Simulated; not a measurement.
# W4O11, a composed functional: a self-consistent calculation at fixed positions

Program: an electronic-structure code (development build), plane waves with its own PAW datasets. The cell is a crystal's, with a point defect. It was generated, and needn't be a real material.

## Input

Lengths are in Å, energies in eV and positions fractional. Keys for the starting density, mixing and convergence are left out.

```yaml
crystal:
  lattice:
    - [-3.867866, 3.592559, 3.692855]
    - [3.832472, -3.650615, 3.715518]
    - [3.758841, 3.541591, -3.750912]
  atoms:
    - { symbol: W, position: [0.489397, 0.486546, 0.495785] }
    - { symbol: W, position: [0.009668, 0.996871, 0.504261] }
    - { symbol: W, position: [0.493617, 0.997471, 0.00471] }
    - { symbol: W, position: [0.004449, 0.506488, 0.002396] }
    - { symbol: O, position: [0.493272, 0.225403, 0.262242] }
    - { symbol: O, position: [0.948054, 0.231898, 0.742992] }
    - { symbol: O, position: [0.505422, 0.780449, 0.734825] }
    - { symbol: O, position: [0.043449, 0.782169, 0.272962] }
    - { symbol: O, position: [0.263012, 0.486137, 0.221384] }
    - { symbol: O, position: [0.733931, 0.9557, 0.228798] }
    - { symbol: O, position: [0.735529, 0.493296, 0.770745] }
    - { symbol: O, position: [0.233761, 0.282054, 0.497999] }
    - { symbol: O, position: [0.234487, 0.731762, 0.953377] }
    - { symbol: O, position: [0.778316, 0.737088, 0.520044] }
    - { symbol: O, position: [0.775654, 0.278065, 0.051183] }
kpoints:
  mp_grid: { grid: [4, 4, 4], shift: [0.0, 0.0, 0.5] }
magnetization:
  spin_polarized: false
scf:
  occupations: { method: gaussian, width: 0.0358 }
  lower_state_search: "off"
hamiltonian:
  pseudopotentials: { kind: paw }
  xc: { exchange: slater, correlation: pbe }
basis:
  ecutwfc: 420
```

## Result

- Free energy: -46196.4370 eV per cell, -3079.7625 eV per atom (its zero depends on the PAW datasets)
- Energy extrapolated to zero smearing: -46196.4367 eV per cell
- Valence electrons: 122
- k-points at the start of the run: 32
- Spin: not polarised

Electrons near each atom are the smooth valence density's integral over a sphere (radii in Å: W 1.40, O 0.95). The spheres may overlap, only waves up to 11 Å⁻¹ are summed, and the values aren't ionic charges.

| Atom | Electrons |
|---|---|
| W 1 | 14.32 |
| W 2 | 13.38 |
| W 3 | 13.84 |
| W 4 | 14.43 |
| O 5 | 5.78 |
| O 6 | 5.71 |
| O 7 | 5.69 |
| O 8 | 5.76 |
| O 9 | 5.92 |
| O 10 | 5.82 |
| O 11 | 5.93 |
| O 12 | 5.87 |
| O 13 | 5.87 |
| O 14 | 5.73 |
| O 15 | 5.74 |

Long-wave Fourier components of the smooth valence density, as its integral over the cell times exp(-iG·r), in electrons:

| h k l | d, Å | Re | Im |
|---|---|---|---|
| 1 0 -1 | 5.327 | 6.11 | 0.07 |
| 1 -1 0 | 5.276 | -1.40 | 4.03 |
| 0 1 0 | 5.275 | -5.15 | 0.72 |
| 0 1 -1 | 5.179 | 1.49 | 5.73 |
| 0 0 1 | 5.121 | 0.00 | -5.26 |
| 1 0 0 | 5.096 | 0.95 | 3.56 |
| 1 -1 -1 | 3.794 | -48.7 | 2.97 |
| 1 1 -1 | 3.704 | -47.8 | -3.88 |
| 1 -1 1 | 3.566 | -56.3 | 0.25 |
| 2 -1 -1 | 3.085 | 0.19 | -1.99 |
| 1 -2 0 | 3.083 | -1.79 | 3.57 |
| 1 0 -2 | 3.039 | -1.46 | -6.71 |
| 0 2 -1 | 3.039 | 0.42 | 2.44 |
| 1 1 -2 | 3.027 | -2.19 | -4.93 |

This state isn't known to be the ground state.
